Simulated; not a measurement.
# TaCo, PBE: a self-consistent calculation at fixed positions

Program: an electronic-structure code (development build), plane waves with its own PAW datasets. The system is an isolated atom, molecule or cluster in a periodic box.

## Input

Lengths are in Å, energies in eV and positions fractional. Keys for the starting density, mixing and convergence are left out.

```yaml
crystal:
  lattice:
    - [12.41621, 0.0, 0.0]
    - [0.0, 13.828901, 0.0]
    - [0.0, 0.0, 11.772185]
  atoms:
    - { symbol: Ta, position: [0.586551799, 0.355521659, 0.562183812], spin: 3.0 }
    - { symbol: Co, position: [0.413448201, 0.644478341, 0.437816188], spin: 3.0 }
kpoints:
  mp_grid: { grid: [1, 1, 1], shift: [0.0, 0.0, 0.0] }
magnetization:
  spin_polarized: true
scf:
  occupations: { method: gaussian, width: 0.0956 }
hamiltonian:
  pseudopotentials: { kind: paw }
  xc: pbe
basis:
  ecutwfc: 420
```

## Result

- Free energy: -15045.3485 eV per cell, -7522.6743 eV per atom (its zero depends on the PAW datasets)
- Energy extrapolated to zero smearing: -15045.3391 eV per cell
- Valence electrons: 30
- k-points at the start of the run: 1
- Spin: collinear
- Total spin moment of the cell: about 6.0 μB

Electrons near each atom are the smooth valence density's integral over a sphere (radii in Å: Ta 1.40, Co 1.39). The spheres may overlap, only waves up to 11 Å⁻¹ are summed, and the values aren't ionic charges. The spin moments are the program's own, from other spheres that don't overlap.

| Atom | Electrons | Spin moment, μB |
|---|---|---|
| Ta 1 | 10.72 | 2.91 |
| Co 2 | 15.72 | 2.85 |

Long-wave Fourier components of the smooth valence density, as its integral over the cell times exp(-iG·r), in electrons:

| h k l | d, Å | Re | Im |
|---|---|---|---|
| 0 1 0 | 13.829 | -17.9 | 3.33 |
| 1 0 0 | 12.416 | -24.8 | -2.22 |
| 0 0 1 | 11.772 | -26.7 | -1.64 |
| 1 1 0 | 9.239 | 26.3 | -1.60 |
| 1 -1 0 | 9.239 | 3.37 | 4.42 |
| 0 1 1 | 8.964 | 24.4 | -2.23 |
| 0 1 -1 | 8.964 | 7.57 | -4.32 |
| 1 0 1 | 8.543 | 16.6 | 3.65 |
| 1 0 -1 | 8.543 | 27.6 | 0.70 |
| 1 1 1 | 7.268 | -27.2 | -0.13 |
| 1 1 -1 | 7.268 | -19.8 | 3.23 |
| 1 -1 1 | 7.268 | 7.24 | -4.50 |
| 1 -1 -1 | 7.268 | -13.3 | -4.11 |
| 0 2 0 | 6.915 | -6.48 | -4.59 |

This state isn't known to be the ground state.
